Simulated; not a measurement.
# Cu2O2, PBE: a self-consistent calculation at fixed positions

Program: an electronic-structure code (development build), plane waves with its own PAW datasets. The cell is a known structure type with other elements put in, at an estimated volume. It was generated, and needn't be a real material.

## Input

Lengths are in Å, energies in eV and positions fractional. Keys for the starting density, mixing and convergence are left out.

```yaml
crystal:
  lattice:
    - [4.26970006, 2.13485003, 2.13485003]
    - [2.13485003, 4.26970006, 2.13485003]
    - [2.13485003, 2.13485003, 4.26970006]
  atoms:
    - { symbol: Cu, position: [0.0, 0.0, 0.0], spin: 1.0 }
    - { symbol: Cu, position: [0.5, 0.5, 0.5], spin: -1.0 }
    - { symbol: O, position: [0.25, 0.25, 0.25] }
    - { symbol: O, position: [0.75, 0.75, 0.75] }
kpoints:
  mp_grid: { grid: [7, 7, 7], shift: [0.5, 0.5, 0.5] }
magnetization:
  spin_polarized: true
scf:
  occupations: { method: fermi_dirac, width: 0.063 }
  lower_state_search: "off"
hamiltonian:
  pseudopotentials: { kind: paw }
  xc: pbe
basis:
  ecutwfc: 420
```

## Result

- Free energy: -14381.8480 eV per cell, -3595.4620 eV per atom (its zero depends on the PAW datasets)
- Energy extrapolated to zero smearing: -14381.8252 eV per cell
- Valence electrons: 50
- k-points at the start of the run: 44
- Spin: collinear, with every site's spin moment under 0.01 μB

Electrons near each atom are the smooth valence density's integral over a sphere (radii in Å: Cu 1.40, O 0.95). The spheres may overlap, only waves up to 11 Å⁻¹ are summed, and the values aren't ionic charges.

| Atom | Electrons |
|---|---|
| Cu 1 | 18.50 |
| Cu 2 | 18.50 |
| O 3 | 5.58 |
| O 4 | 5.58 |

Long-wave Fourier components of the smooth valence density, as its integral over the cell times exp(-iG·r), in electrons:

| h k l | d, Å | Re | Im |
|---|---|---|---|
| 0 1 1 | 2.465 | 18.6 | 0.00 |
| 1 0 1 | 2.465 | 18.6 | 0.00 |
| 1 1 0 | 2.465 | 18.6 | 0.00 |
| 2 2 2 | 2.465 | 18.7 | 0.00 |
| 2 1 1 | 2.135 | 30.4 | 0.00 |
| 1 1 2 | 2.135 | 30.4 | 0.00 |
| 1 2 1 | 2.135 | 30.4 | 0.00 |
| 1 0 -1 | 1.510 | 21.0 | 0.00 |
| 1 -1 0 | 1.510 | 21.0 | 0.00 |
| 3 2 3 | 1.510 | 21.0 | 0.00 |
| 3 3 2 | 1.510 | 21.0 | 0.00 |
| 0 1 -1 | 1.510 | 21.0 | 0.00 |
| 2 3 3 | 1.510 | 21.0 | 0.00 |
| 3 1 2 | 1.287 | 11.7 | 0.00 |

This state isn't known to be the ground state.
